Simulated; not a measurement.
# F6PtMnO6Sr2CuTe, a composed functional: a self-consistent calculation at fixed positions

Program: an electronic-structure code (development build), plane waves with its own PAW datasets. The cell is a stack of two films. It was generated, and needn't be a real material.

## Input

Lengths are in Å, energies in eV and positions fractional. Keys for the starting density, mixing and convergence are left out.

```yaml
crystal:
  lattice:
    - [5.2833, 0.023228, 0.020058]
    - [-2.619582, 4.980293, -0.06566]
    - [0.037393, -0.109167, 10.061343]
  atoms:
    - { symbol: F, position: [0.715557, 0.410364, 0.338645] }
    - { symbol: F, position: [0.153899, 0.526041, 0.196864] }
    - { symbol: F, position: [0.668951, 0.54966, 0.084323] }
    - { symbol: F, position: [0.211203, 0.036242, 0.13111] }
    - { symbol: F, position: [0.769517, 0.956777, 0.275542] }
    - { symbol: F, position: [0.173814, 0.867723, 0.387631] }
    - { symbol: Pt, position: [0.952027, 0.702821, 0.24034] }
    - { symbol: Mn, position: [0.333955, 0.369699, 0.038664], spin: 4.5 }
    - { symbol: O, position: [0.170472, 0.114022, 0.813458] }
    - { symbol: O, position: [0.911846, 0.801129, 0.558498] }
    - { symbol: O, position: [0.40281, 0.695196, 0.467795] }
    - { symbol: O, position: [0.645089, 0.031503, 0.737584] }
    - { symbol: O, position: [0.024309, 0.4424, 0.795851] }
    - { symbol: O, position: [0.483367, 0.320321, 0.535112] }
    - { symbol: Sr, position: [0.660278, 0.551392, 0.760254] }
    - { symbol: Sr, position: [0.935431, 0.210225, 0.517888] }
    - { symbol: Cu, position: [0.321509, 0.980631, 0.672446], spin: 1.0 }
    - { symbol: Te, position: [0.927744, 0.199337, 0.886957] }
kpoints:
  mp_grid: { grid: [4, 4, 2], shift: [0.0, 0.5, 0.5] }
magnetization:
  spin_polarized: true
scf:
  occupations: { method: fermi_dirac }
hamiltonian:
  pseudopotentials: { kind: paw }
  xc: { exchange: { pbe: 0.13, slater: 0.87 }, correlation: pbesol }
basis:
  ecutwfc: 420
```

## Result

- Free energy: -44273.6516 eV per cell, -2459.6473 eV per atom (its zero depends on the PAW datasets)
- Energy extrapolated to zero smearing: -44273.5370 eV per cell
- Valence electrons: 166
- k-points at the start of the run: 16
- Spin: collinear
- Total spin moment of the cell: about 7.8 μB

Electrons near each atom are the smooth valence density's integral over a sphere (radii in Å: F 0.96, Pt 1.40, Mn 1.40, O 0.95, Sr 1.40, Cu 1.40, Te 1.40). The spheres may overlap, only waves up to 11 Å⁻¹ are summed, and the values aren't ionic charges. The spin moments are the program's own, from other spheres that don't overlap.

| Atom | Electrons | Spin moment, μB |
|---|---|---|
| F 1 | 6.69 | 0.03 |
| F 2 | 6.76 | 0.04 |
| F 3 | 6.84 | 0.09 |
| F 4 | 6.67 | 0.07 |
| F 5 | 6.59 | 0.03 |
| F 6 | 6.66 | 0.15 |
| Pt 7 | 17.83 | 0.03 |
| Mn 8 | 15.34 | 3.01 |
| O 9 | 5.84 | 0.05 |
| O 10 | 5.38 | 0.65 |
| O 11 | 5.15 | 1.28 |
| O 12 | 5.72 | 0.05 |
| O 13 | 6.14 | 0.00 |
| O 14 | 5.33 | 0.63 |
| Sr 15 | 8.15 | 0.00 |
| Sr 16 | 8.06 | 0.00 |
| Cu 17 | 19.16 | 0.31 |
| Te 18 | 16.44 | 0.00 |

Long-wave Fourier components of the smooth valence density, as its integral over the cell times exp(-iG·r), in electrons:

| h k l | d, Å | Re | Im |
|---|---|---|---|
| 0 0 1 | 10.059 | -1.61 | 2.77 |
| 0 0 2 | 5.030 | -21.1 | -9.65 |
| 0 1 0 | 4.991 | 3.85 | -6.79 |
| 1 0 0 | 4.687 | 17.4 | -8.76 |
| 1 -1 0 | 4.652 | 8.79 | -20.7 |
| 0 1 -1 | 4.511 | -41.8 | -40.1 |
| 0 1 1 | 4.432 | 6.76 | 2.84 |
| 1 0 -1 | 4.254 | -0.14 | 8.40 |
| 1 -1 1 | 4.250 | 7.36 | 5.67 |
| 1 0 1 | 4.242 | 12.0 | -16.5 |
| 1 -1 -1 | 4.195 | 28.8 | 21.3 |
| 0 1 -2 | 3.582 | -20.8 | -15.6 |
| 0 1 2 | 3.504 | -2.71 | -23.1 |
| 1 -1 2 | 3.445 | -1.75 | 9.03 |

This state isn't known to be the ground state.
